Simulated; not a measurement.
# Ge2Gd2S2, PBEsol +U with spin-orbit coupling: a self-consistent calculation at fixed positions

Program: an electronic-structure code (development build), plane waves with its own PAW datasets. The cell is a known structure type with other elements put in, at an estimated volume. It was generated, and needn't be a real material.

## Input

Lengths are in Å, energies in eV and positions fractional. Keys for the starting density, mixing and convergence are left out.

```yaml
crystal:
  lattice:
    - [0.0, 3.915261, 0.0]
    - [3.915261, 0.0, 0.0]
    - [1.95763, 1.95763, -8.513563]
  atoms:
    - { symbol: Ge, position: [0.5, 0.0, 0.0] }
    - { symbol: Ge, position: [0.0, 0.5, 0.0] }
    - { symbol: Gd, position: [0.1394, 0.1394, 0.7212], spin: 7, spin_axis: [0.0, 1.0, 0.0] }
    - { symbol: Gd, position: [0.8606, 0.8606, 0.2788], spin: 7, spin_axis: [0.0, 1.0, 0.0] }
    - { symbol: S, position: [0.3113, 0.3113, 0.3774] }
    - { symbol: S, position: [0.6887, 0.6887, 0.6226] }
kpoints:
  mp_grid: { grid: [5, 5, 2], shift: [0.0, 0.0, 0.0] }
magnetization:
  noncollinear: true
  spin_orbit: true
scf:
  occupations: { method: gaussian, width: 0.0213 }
hamiltonian:
  pseudopotentials: { kind: paw_fr }
  xc: pbesol
  hubbard:
    projectors: all-electron-ortho-atomic
    sites: [{ species: Gd, l: f, u_eff: 5.18 }]
basis:
  ecutwfc: 420
```

## Result

- Free energy: -28760.2486 eV per cell, -4793.3748 eV per atom (its zero depends on the PAW datasets)
- Energy extrapolated to zero smearing: -28760.2483 eV per cell
- Valence electrons: 76
- k-points at the start of the run: 26
- Spin: spinor wavefunctions
- Total spin moment of the cell: about (0.0, 14.5, 0.1) μB

Electrons near each atom are the smooth valence density's integral over a sphere (radii in Å: Ge 1.40, Gd 1.40, S 1.32). The spheres may overlap, only waves up to 11 Å⁻¹ are summed, and the values aren't ionic charges. The spin moments are the program's own, under a smooth weight round each atom that overlaps its neighbours', so an atom can show some of a neighbour's spin and they needn't add up to the total.

| Atom | Electrons | Spin moment (x, y, z), μB |
|---|---|---|
| Ge 1 | 12.87 | 0.00, 0.08, 0.00 |
| Ge 2 | 12.87 | 0.00, 0.07, 0.00 |
| Gd 3 | 15.69 | 0.01, 6.72, 0.02 |
| Gd 4 | 15.69 | 0.01, 6.72, 0.02 |
| S 5 | 5.31 | 0.00, -0.01, 0.00 |
| S 6 | 5.31 | 0.00, -0.01, 0.00 |

Eigenvalues of the Hubbard occupation matrices (spin and orbital together):

- Gd 3 4f: 0.00 0.00 0.00 0.01 0.01 0.01 0.01 1.00 1.00 1.00 1.00 1.00 1.00 1.00
- Gd 4 4f: 0.00 0.00 0.00 0.01 0.01 0.01 0.01 1.00 1.00 1.00 1.00 1.00 1.00 1.00

Long-wave Fourier components of the smooth valence density, as its integral over the cell times exp(-iG·r), in electrons:

| h k l | d, Å | Re | Im |
|---|---|---|---|
| 0 0 1 | 8.514 | 12.7 | 0.00 |
| 0 0 2 | 4.257 | -1.68 | 0.00 |
| 0 1 0 | 3.816 | 13.1 | 0.00 |
| 1 0 0 | 3.816 | 13.0 | 0.00 |
| 0 1 1 | 3.816 | 13.1 | 0.00 |
| 1 0 1 | 3.816 | 13.1 | 0.00 |
| 0 1 2 | 3.223 | -13.7 | 0.00 |
| 0 1 -1 | 3.223 | -13.7 | 0.00 |
| 1 0 2 | 3.223 | -13.7 | 0.00 |
| 1 0 -1 | 3.223 | -13.7 | 0.00 |
| 0 0 3 | 2.838 | 31.9 | 0.00 |
| 1 -1 0 | 2.768 | 5.41 | 0.00 |
| 1 1 1 | 2.768 | 5.40 | 0.00 |
| 1 -1 1 | 2.633 | -24.0 | 0.00 |

This state isn't known to be the ground state.
